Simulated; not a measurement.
# NiCl2Se4, r2SCAN: a self-consistent calculation at fixed positions

Program: an electronic-structure code (development build), plane waves with its own PAW datasets. The cell is a known structure type with other elements put in, then strained and with its atoms displaced. It was generated, and needn't be a real material.

## Input

Lengths are in Å, energies in eV and positions fractional. Keys for the starting density, mixing and convergence are left out.

```yaml
crystal:
  lattice:
    - [0.005238, 3.91911, 0.00176]
    - [6.742575, 0.009018, 0.0053]
    - [-3.145785, 1.952737, -5.807971]
  atoms:
    - { symbol: Ni, position: [0.986274, 0.997685, 0.999529] }
    - { symbol: Cl, position: [0.267592, 0.707282, 0.457859] }
    - { symbol: Cl, position: [0.725558, 0.294271, 0.53894] }
    - { symbol: Se, position: [0.372515, 0.989199, 0.26215] }
    - { symbol: Se, position: [0.629123, 0.022714, 0.730048] }
    - { symbol: Se, position: [0.87401, 0.451933, 0.244743] }
    - { symbol: Se, position: [0.129461, 0.552651, 0.764979] }
kpoints:
  mp_grid: { grid: [5, 3, 3], shift: [0.0, 0.0, 0.5] }
magnetization:
  spin_polarized: false
scf:
  occupations: { method: fermi_dirac }
  lower_state_search: "off"
hamiltonian:
  pseudopotentials: { kind: paw }
  xc: r2scan
basis:
  ecutwfc: 500
```

## Result

- Free energy: -29919.8387 eV per cell, -4274.2627 eV per atom (its zero depends on the PAW datasets)
- Energy extrapolated to zero smearing: -29919.7566 eV per cell
- Valence electrons: 96
- k-points at the start of the run: 23
- Spin: not polarised

Electrons near each atom are the smooth valence density's integral over a sphere (radii in Å: Ni 1.38, Cl 1.28, Se 1.40). The spheres may overlap, only waves up to 11 Å⁻¹ are summed, and the values aren't ionic charges.

| Atom | Electrons |
|---|---|
| Ni 1 | 17.22 |
| Cl 2 | 6.13 |
| Cl 3 | 6.14 |
| Se 4 | 14.80 |
| Se 5 | 14.78 |
| Se 6 | 14.75 |
| Se 7 | 14.75 |

Long-wave Fourier components of the smooth valence density, as its integral over the cell times exp(-iG·r), in electrons:

| h k l | d, Å | Re | Im |
|---|---|---|---|
| 0 1 0 | 5.925 | 14.7 | -0.40 |
| 0 0 1 | 5.806 | 4.44 | -0.17 |
| 0 1 -1 | 5.735 | 17.9 | 0.67 |
| 1 0 0 | 3.714 | 13.6 | 1.13 |
| 1 0 1 | 3.712 | 16.4 | 0.23 |
| 0 1 1 | 3.412 | 9.84 | 0.62 |
| 1 1 0 | 3.392 | -2.34 | 2.44 |
| 1 -1 1 | 3.384 | -3.19 | 0.92 |
| 0 2 -1 | 3.369 | 2.29 | 0.89 |
| 0 1 -2 | 3.303 | 16.5 | 3.02 |
| 0 2 0 | 2.963 | 45.9 | -1.63 |
| 1 1 1 | 2.952 | -28.1 | 2.63 |
| 1 -1 0 | 2.949 | -28.0 | 0.23 |
| 1 1 -1 | 2.906 | 43.2 | 0.17 |

This state isn't known to be the ground state.
